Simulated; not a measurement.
# F6KAgCs2, PBE: a self-consistent calculation at fixed positions

Program: an electronic-structure code (development build), plane waves with its own PAW datasets. The cell matches entry 1509285 of the Crystallography Open Database, at 0.983 times its volume per atom.

## Input

Lengths are in Å, energies in eV and positions fractional. Keys for the starting density, mixing and convergence are left out.

```yaml
crystal:
  lattice:
    - [0.0, 4.561542, 4.561542]
    - [4.561542, 0.0, 4.561542]
    - [4.561542, 4.561542, 0.0]
  atoms:
    - { symbol: F, position: [0.77, 0.23, 0.23] }
    - { symbol: F, position: [0.23, 0.77, 0.23] }
    - { symbol: F, position: [0.23, 0.77, 0.77] }
    - { symbol: F, position: [0.77, 0.23, 0.77] }
    - { symbol: F, position: [0.23, 0.23, 0.77] }
    - { symbol: F, position: [0.77, 0.77, 0.23] }
    - { symbol: K, position: [0.5, 0.5, 0.5] }
    - { symbol: Ag, position: [0.0, 0.0, 0.0] }
    - { symbol: Cs, position: [0.25, 0.25, 0.25] }
    - { symbol: Cs, position: [0.75, 0.75, 0.75] }
kpoints:
  mp_grid: { grid: [4, 4, 4], shift: [0.0, 0.0, 0.0] }
magnetization:
  spin_polarized: false
scf:
  occupations: { method: fermi_dirac }
  lower_state_search: "off"
hamiltonian:
  pseudopotentials: { kind: paw }
  xc: pbe
basis:
  ecutwfc: 420
```

## Result

- Free energy: -25324.5150 eV per cell, -2532.4515 eV per atom (its zero depends on the PAW datasets)
- Energy extrapolated to zero smearing: -25324.3859 eV per cell
- Valence electrons: 88
- k-points at the start of the run: 8
- Spin: not polarised

Electrons near each atom are the smooth valence density's integral over a sphere (radii in Å: F 0.96, K 1.40, Ag 1.40, Cs 1.40). The spheres may overlap, only waves up to 11 Å⁻¹ are summed, and the values aren't ionic charges.

| Atom | Electrons |
|---|---|
| F 1 | 6.65 |
| F 2 | 6.65 |
| F 3 | 6.65 |
| F 4 | 6.65 |
| F 5 | 6.65 |
| F 6 | 6.65 |
| K 7 | 7.96 |
| Ag 8 | 18.11 |
| Cs 9 | 6.70 |
| Cs 10 | 6.70 |

Long-wave Fourier components of the smooth valence density, as its integral over the cell times exp(-iG·r), in electrons:

| h k l | d, Å | Re | Im |
|---|---|---|---|
| 0 0 1 | 5.267 | 13.9 | 0.00 |
| 0 1 0 | 5.267 | 13.9 | 0.00 |
| 1 0 0 | 5.267 | 13.9 | 0.00 |
| 1 1 1 | 5.267 | 13.9 | 0.00 |
| 0 1 1 | 4.561 | 24.6 | 0.00 |
| 1 0 1 | 4.561 | 24.6 | 0.00 |
| 1 1 0 | 4.561 | 24.6 | 0.00 |
| 0 1 -1 | 3.225 | 14.6 | 0.00 |
| 1 0 -1 | 3.225 | 14.6 | 0.00 |
| 1 1 2 | 3.225 | 14.6 | 0.00 |
| 1 2 1 | 3.225 | 14.6 | 0.00 |
| 1 -1 0 | 3.225 | 14.6 | 0.00 |
| 2 1 1 | 3.225 | 14.6 | 0.00 |
| 0 1 2 | 2.751 | 5.75 | 0.00 |

This state isn't known to be the ground state.
